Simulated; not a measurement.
# ErMg, a composed functional: a self-consistent calculation at fixed positions

Program: an electronic-structure code (development build), plane waves with its own PAW datasets. The cell is a known structure type with other elements put in, then strained and with its atoms displaced. It was generated, and needn't be a real material.

## Input

Lengths are in Å, energies in eV and positions fractional. Keys for the starting density, mixing and convergence are left out.

```yaml
crystal:
  lattice:
    - [3.651708, 0.035509, -0.056293]
    - [0.035509, 3.798306, -0.021135]
    - [-0.056293, -0.021135, 3.701447]
  atoms:
    - { symbol: Er, position: [0.979591, 0.984958, 0.012071] }
    - { symbol: Mg, position: [0.429239, 0.517124, 0.534888] }
kpoints:
  mp_grid: { grid: [5, 5, 5], shift: [0.5, 0.0, 0.0] }
magnetization:
  spin_polarized: false
scf:
  occupations: { method: fermi_dirac }
  lower_state_search: standard
hamiltonian:
  pseudopotentials: { kind: paw }
  xc: { exchange: r2scan, correlation: pbe }
basis:
  ecutwfc: 500
```

## Result

- Free energy: -14021.0123 eV per cell, -7010.5061 eV per atom (its zero depends on the PAW datasets)
- Energy extrapolated to zero smearing: -14020.8308 eV per cell
- Valence electrons: 32
- k-points at the start of the run: 63
- Spin: not polarised

Electrons near each atom are the smooth valence density's integral over a sphere (radii in Å: Er 1.40, Mg 1.40). The spheres may overlap, only waves up to 11 Å⁻¹ are summed, and the values aren't ionic charges.

| Atom | Electrons |
|---|---|
| Er 1 | 19.95 |
| Mg 2 | 9.01 |

Long-wave Fourier components of the smooth valence density, as the integral over the cell of the density times exp(-iG·r), in electrons:

| h k l | d, Å | Re | Im |
|---|---|---|---|
| 0 1 0 | 3.798 | 8.62 | 2.41 |
| 0 0 1 | 3.700 | 8.66 | 0.46 |
| 1 0 0 | 3.650 | 9.07 | -1.27 |
| 0 1 -1 | 2.665 | 19.8 | 3.01 |
| 1 1 0 | 2.657 | 19.3 | 5.14 |
| 1 0 -1 | 2.639 | 18.2 | 6.78 |
| 0 1 1 | 2.636 | 19.5 | -1.88 |
| 1 -1 0 | 2.607 | 18.8 | 3.90 |
| 1 0 1 | 2.560 | 19.4 | 2.15 |
| 1 1 -1 | 2.189 | 5.83 | 0.20 |
| 1 -1 -1 | 2.146 | 6.88 | -2.91 |
| 1 1 1 | 2.128 | 5.10 | 0.93 |
| 1 -1 1 | 2.117 | 5.45 | -2.39 |
| 0 2 0 | 1.899 | 15.0 | 0.64 |

This state isn't known to be the ground state. Spin polarisation was switched off, and a magnetic state may lie much lower.
